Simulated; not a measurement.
# VN, r2SCAN: a self-consistent calculation at fixed positions

Program: an electronic-structure code (development build), plane waves with its own PAW datasets. The cell is a known structure type with other elements put in, then strained and with its atoms displaced. It was generated, and needn't be a real material.

## Input

Lengths are in Å, energies in eV and positions fractional. Keys for the starting density, mixing and convergence are left out.

```yaml
crystal:
  lattice:
    - [-0.034558, 2.218221, 2.256262]
    - [2.184326, -0.036421, 2.258125]
    - [2.188044, 2.223802, -0.040139]
  atoms:
    - { symbol: V, position: [0.109681, 0.997567, 0.970838] }
    - { symbol: "N", position: [0.578783, 0.480891, 0.495441] }
kpoints:
  mp_grid: { grid: [7, 7, 7], shift: [0.0, 0.0, 0.0] }
magnetization:
  spin_polarized: true
scf:
  occupations: { method: tetrahedron }
hamiltonian:
  pseudopotentials: { kind: paw }
  xc: r2scan
basis:
  ecutwfc: 500
```

## Result

- Free energy: -3303.5297 eV per cell, -1651.7649 eV per atom (its zero depends on the PAW datasets)
- Valence electrons: 18
- k-points at the start of the run: 172
- Spin: collinear
- Total spin moment of the cell: about 2.0 μB

Electrons near each atom are the smooth valence density's integral over a sphere (radii in Å: V 1.40, N 1.02). The spheres may overlap, only waves up to 11 Å⁻¹ are summed, and the values aren't ionic charges. The spin moments are the program's own, from other spheres that don't overlap.

| Atom | Electrons | Spin moment, μB |
|---|---|---|
| V 1 | 12.12 | 1.67 |
| N 2 | 4.85 | -0.10 |

Long-wave Fourier components of the smooth valence density, as the integral over the cell of the density times exp(-iG·r), in electrons:

| h k l | d, Å | Re | Im |
|---|---|---|---|
| 0 0 1 | 2.604 | 4.29 | 1.29 |
| 0 1 0 | 2.599 | 4.43 | -0.26 |
| 1 0 0 | 2.597 | 3.07 | -3.31 |
| 1 1 1 | 2.543 | 3.66 | -2.45 |
| 1 1 0 | 2.277 | 7.47 | -5.01 |
| 1 0 1 | 2.239 | 7.88 | -4.25 |
| 0 1 1 | 2.203 | 8.67 | 1.62 |
| 0 1 -1 | 1.611 | 5.42 | -0.59 |
| 1 0 -1 | 1.597 | 3.74 | -3.81 |
| 2 1 1 | 1.581 | 2.36 | -4.68 |
| 1 -1 0 | 1.581 | 4.11 | -3.35 |
| 1 2 1 | 1.570 | 4.73 | -2.12 |
| 1 1 2 | 1.559 | 4.91 | -1.57 |
| 1 1 -1 | 1.379 | 1.40 | -2.07 |

This state isn't known to be the ground state.
